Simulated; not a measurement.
# SBeO4, a composed functional: a self-consistent calculation at fixed positions

Program: an electronic-structure code (development build), plane waves with its own PAW datasets. The cell is disordered. It was generated, and needn't be a real material.

## Input

Lengths are in Å, energies in eV and positions fractional. Keys for the starting density, mixing and convergence are left out.

```yaml
crystal:
  lattice:
    - [3.582406, -0.067076, -0.191539]
    - [-0.35172, 4.168717, 0.14179]
    - [-0.550592, -0.300133, 4.877412]
  atoms:
    - { symbol: S, position: [0.869112, 0.021216, 0.371018] }
    - { symbol: Be, position: [0.658823, 0.497611, 0.057955] }
    - { symbol: O, position: [0.327547, 0.634691, 0.403171] }
    - { symbol: O, position: [0.021457, 0.930987, 0.895102] }
    - { symbol: O, position: [0.008835, 0.469142, 0.701878] }
    - { symbol: O, position: [0.453769, 0.136875, 0.687832] }
kpoints:
  mp_grid: { grid: [5, 4, 4], shift: [0.0, 0.5, 0.5] }
magnetization:
  spin_polarized: false
scf:
  occupations: { method: fermi_dirac }
  lower_state_search: "off"
hamiltonian:
  pseudopotentials: { kind: paw }
  xc: { exchange: rpbe, correlation: none }
basis:
  ecutwfc: 420
```

## Result

- Free energy: -3208.9661 eV per cell, -534.8277 eV per atom (its zero depends on the PAW datasets)
- Energy extrapolated to zero smearing: -3208.8732 eV per cell
- Valence electrons: 32
- k-points at the start of the run: 40
- Spin: not polarised

Electrons near each atom are the smooth valence density's integral over a sphere (radii in Å: S 1.32, Be 1.31, O 0.95). The spheres may overlap, only waves up to 11 Å⁻¹ are summed, and the values aren't ionic charges.

| Atom | Electrons |
|---|---|
| S 1 | 4.76 |
| Be 2 | 1.00 |
| O 3 | 5.27 |
| O 4 | 5.24 |
| O 5 | 5.23 |
| O 6 | 5.23 |

Long-wave Fourier components of the smooth valence density, as the integral over the cell of the density times exp(-iG·r), in electrons:

| h k l | d, Å | Re | Im |
|---|---|---|---|
| 0 0 1 | 4.848 | -5.72 | 6.76 |
| 0 1 0 | 4.160 | 2.45 | 0.66 |
| 1 0 0 | 3.519 | 4.42 | -3.69 |
| 0 1 -1 | 3.214 | -0.73 | -0.46 |
| 1 0 -1 | 3.104 | 3.16 | -0.67 |
| 0 1 1 | 3.103 | 8.16 | 1.41 |
| 1 -1 0 | 2.844 | -2.33 | 0.48 |
| 1 0 1 | 2.646 | 4.62 | 4.83 |
| 1 -1 -1 | 2.580 | -2.02 | -1.63 |
| 1 1 0 | 2.553 | 1.85 | 4.57 |
| 0 0 2 | 2.424 | -3.46 | 3.81 |
| 1 1 -1 | 2.405 | 2.08 | 5.92 |
| 1 -1 1 | 2.343 | 10.3 | -6.62 |
| 1 0 -2 | 2.172 | -1.75 | -3.19 |

This state isn't known to be the ground state.
